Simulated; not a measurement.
# Pd2Cd4, PBEsol: a self-consistent calculation at fixed positions

Program: an electronic-structure code (development build), plane waves with its own PAW datasets. The cell is a known structure type with other elements put in, at an estimated volume. It was generated, and needn't be a real material.

## Input

Lengths are in Å, energies in eV and positions fractional. Keys for the starting density, mixing and convergence are left out.

```yaml
crystal:
  lattice:
    - [5.63843408, 0.0, 0.0]
    - [0.0, 5.70709273, 0.0]
    - [0.0, 0.0, 3.94347048]
  atoms:
    - { symbol: Pd, position: [0.0, 0.0, 0.0], spin: 1, spin_axis: [-0.44338, 0.54316, 0.71301] }
    - { symbol: Pd, position: [0.5, 0.5, 0.5], spin: 1, spin_axis: [-0.41617, -0.58445, -0.69658] }
    - { symbol: Cd, position: [0.267, 0.35, 0.0] }
    - { symbol: Cd, position: [0.733, 0.65, 0.0] }
    - { symbol: Cd, position: [0.767, 0.15, 0.5] }
    - { symbol: Cd, position: [0.233, 0.85, 0.5] }
kpoints:
  mp_grid: { grid: [3, 3, 5], shift: [0.0, 0.5, 0.0] }
magnetization:
  noncollinear: true
  spin_orbit: false
scf:
  occupations: { method: fermi_dirac }
hamiltonian:
  pseudopotentials: { kind: paw }
  xc: pbesol
basis:
  ecutwfc: 420
```

## Result

- Free energy: -46548.2796 eV per cell, -7758.0466 eV per atom (its zero depends on the PAW datasets)
- Energy extrapolated to zero smearing: -46548.2420 eV per cell
- Valence electrons: 116
- k-points at the start of the run: 12
- Spin: spinor wavefunctions, with every site's spin moment under 0.01 μB

Electrons near each atom are the smooth valence density's integral over a sphere (radii in Å: Pd 1.40, Cd 1.40). The spheres may overlap, only waves up to 11 Å⁻¹ are summed, and the values aren't ionic charges.

| Atom | Electrons |
|---|---|
| Pd 1 | 17.67 |
| Pd 2 | 17.67 |
| Cd 3 | 18.91 |
| Cd 4 | 18.91 |
| Cd 5 | 18.91 |
| Cd 6 | 18.91 |

Long-wave Fourier components of the smooth valence density, as its integral over the cell times exp(-iG·r), in electrons:

| h k l | d, Å | Re | Im |
|---|---|---|---|
| 1 1 0 | 4.011 | 32.0 | 0.00 |
| 1 -1 0 | 4.011 | 32.0 | 0.00 |
| 0 1 1 | 3.244 | -8.43 | 0.00 |
| 0 1 -1 | 3.244 | -8.43 | 0.00 |
| 1 0 1 | 3.232 | 18.6 | 0.00 |
| 1 0 -1 | 3.232 | 18.6 | 0.00 |
| 0 2 0 | 2.853 | 6.26 | 0.00 |
| 2 0 0 | 2.819 | -28.2 | 0.00 |
| 1 1 1 | 2.812 | -41.2 | 0.00 |
| 1 1 -1 | 2.812 | -41.2 | 0.00 |
| 1 -1 1 | 2.812 | 41.2 | 0.00 |
| 1 -1 -1 | 2.812 | 41.2 | 0.00 |
| 1 2 0 | 2.546 | 44.8 | 0.00 |
| 1 -2 0 | 2.546 | -44.8 | 0.00 |

This state isn't known to be the ground state.
